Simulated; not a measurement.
# O3VCu, PBE +U: a self-consistent calculation at fixed positions

Program: an electronic-structure code (development build), plane waves with its own PAW datasets. The cell matches entry 1526340 of the Crystallography Open Database, at 0.991 times its volume per atom.

## Input

Lengths are in Å, energies in eV and positions fractional. Keys for the starting density, mixing and convergence are left out.

```yaml
crystal:
  lattice:
    - [4.94901135, 0.0, 0.0]
    - [2.36668529, 4.83742284, 0.0]
    - [-2.39870444, 1.14308944, 4.11694225]
  atoms:
    - { symbol: O, position: [0.3546, 0.2248, 0.9717] }
    - { symbol: V, position: [0.2087, 0.9368, 0.852], spin: 0.0 }
    - { symbol: O, position: [0.0112, 0.7636, 0.5628] }
    - { symbol: O, position: [0.2734, 0.7679, 0.2073] }
    - { symbol: Cu, position: [0.2214, 0.429, 0.3612], spin: 4.05 }
kpoints:
  mp_grid: { grid: [5, 4, 5], shift: [0.5, 0.5, 0.5] }
magnetization:
  spin_polarized: true
scf:
  occupations: { method: fermi_dirac }
hamiltonian:
  pseudopotentials: { kind: paw }
  xc: pbe
  hubbard:
    projectors: all-electron-ortho-atomic
    sites:
      - { species: Cu, l: d, u_eff: 4.6 }
      - { species: V, l: d, u_eff: 1.79 }
basis:
  ecutwfc: 420
```

## Result

- Free energy: -11233.1128 eV per cell, -2246.6226 eV per atom (its zero depends on the PAW datasets)
- Valence electrons: 50
- Spin: collinear
- Total spin moment of the cell: about 0.0 μB

Electrons near each atom are the smooth valence density's integral over a sphere (radii in Å: O 0.95, V 1.40, Cu 1.40). The spheres may overlap, only waves up to 11 Å⁻¹ are summed, and the values aren't ionic charges. The spin moments are the program's own, from other spheres that don't overlap.

| Atom | Electrons | Spin moment, μB |
|---|---|---|
| O 1 | 5.43 | 0.03 |
| V 2 | 12.75 | -0.08 |
| O 3 | 5.52 | 0.02 |
| O 4 | 5.53 | 0.03 |
| Cu 5 | 18.05 | 0.01 |

Long-wave Fourier components of the smooth valence density, as the integral over the cell of the density times exp(-iG·r), in electrons:

| h k l | d, Å | Re | Im |
|---|---|---|---|
| 0 1 0 | 4.661 | -3.74 | 2.15 |
| 0 0 1 | 4.117 | -2.92 | -6.83 |
| 1 0 -1 | 4.077 | 0.27 | -2.50 |
| 1 1 0 | 4.077 | -2.40 | 11.9 |
| 1 0 0 | 3.735 | 6.45 | -33.9 |
| 1 1 -1 | 3.615 | -6.35 | -21.2 |
| 0 1 1 | 3.600 | 10.3 | 15.4 |
| 0 1 -1 | 2.743 | 16.7 | -16.2 |
| 1 -1 -1 | 2.713 | -20.2 | -13.2 |
| 1 2 0 | 2.666 | 17.4 | -1.54 |
| 1 1 1 | 2.486 | 14.7 | -6.72 |
| 2 1 -1 | 2.473 | -13.3 | -4.29 |
| 1 0 -2 | 2.450 | -18.1 | 3.50 |
| 1 -1 0 | 2.389 | 1.34 | -0.71 |

This state isn't known to be the ground state.
